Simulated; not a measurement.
# Ni2S2Tl, LDA +U: a self-consistent calculation at fixed positions

Program: an electronic-structure code (development build), plane waves with its own PAW datasets. The cell is strained, with displaced atoms. It was generated, and needn't be a real material.

## Input

Lengths are in Å, energies in eV and positions fractional. Keys for the starting density, mixing and convergence are left out.

```yaml
crystal:
  lattice:
    - [-0.014145, 3.812753, -0.01878]
    - [3.885491, -0.014145, 0.037508]
    - [1.872516, 1.930926, -6.604455]
  atoms:
    - { symbol: Ni, position: [0.748793, 0.246422, 0.510858] }
    - { symbol: Ni, position: [0.254243, 0.73459, 0.491835] }
    - { symbol: S, position: [0.347223, 0.358084, 0.271811] }
    - { symbol: S, position: [0.634541, 0.627684, 0.725305] }
    - { symbol: Tl, position: [0.99439, 0.014121, 0.009332] }
  symmetry: { detect: false, time_reversal: true }
kpoints:
  mp_grid: { grid: [5, 5, 3], shift: [0.5, 0.0, 0.5] }
magnetization:
  spin_polarized: true
scf:
  occupations: { method: fermi_dirac }
  lower_state_search: "off"
hamiltonian:
  pseudopotentials: { kind: paw }
  xc: lda
  hubbard:
    projectors: all-electron-ortho-atomic
    sites: [{ species: Ni, l: d, u_eff: 3.65 }]
basis:
  ecutwfc: 420
```

## Result

- Free energy: -24429.7027 eV per cell, -4885.9405 eV per atom (its zero depends on the PAW datasets)
- Energy extrapolated to zero smearing: -24429.6617 eV per cell
- Valence electrons: 61
- k-points at the start of the run: 38
- Spin: collinear
- Total spin moment of the cell: about 2.6 μB

Electrons near each atom are the smooth valence density's integral over a sphere (radii in Å: Ni 1.38, S 1.32, Tl 1.40). The spheres may overlap, only waves up to 11 Å⁻¹ are summed, and the values aren't ionic charges. The spin moments are the program's own, from other spheres that don't overlap.

| Atom | Electrons | Spin moment, μB |
|---|---|---|
| Ni 1 | 17.49 | 1.05 |
| Ni 2 | 17.49 | 1.04 |
| S 3 | 5.26 | 0.16 |
| S 4 | 5.26 | 0.15 |
| Tl 5 | 11.16 | 0.02 |

Long-wave Fourier components of the smooth valence density, as its integral over the cell times exp(-iG·r), in electrons:

| h k l | d, Å | Re | Im |
|---|---|---|---|
| 0 0 1 | 6.613 | -23.9 | -0.38 |
| 0 1 0 | 3.747 | 2.58 | -1.02 |
| 0 1 1 | 3.708 | 6.62 | -1.33 |
| 1 0 1 | 3.673 | 2.29 | -0.47 |
| 1 0 0 | 3.654 | 3.51 | 0.06 |
| 0 0 2 | 3.306 | 29.9 | -1.46 |
| 0 1 -1 | 2.943 | 10.3 | -0.06 |
| 1 0 2 | 2.897 | 13.3 | -0.34 |
| 0 1 2 | 2.887 | 6.39 | -1.22 |
| 1 0 -1 | 2.870 | 12.7 | 0.78 |
| 1 -1 0 | 2.731 | -15.2 | 2.60 |
| 1 1 1 | 2.711 | -15.4 | -1.26 |
| 1 -1 1 | 2.542 | 30.1 | -1.56 |
| 1 1 0 | 2.514 | 29.7 | 0.87 |

This state isn't known to be the ground state.
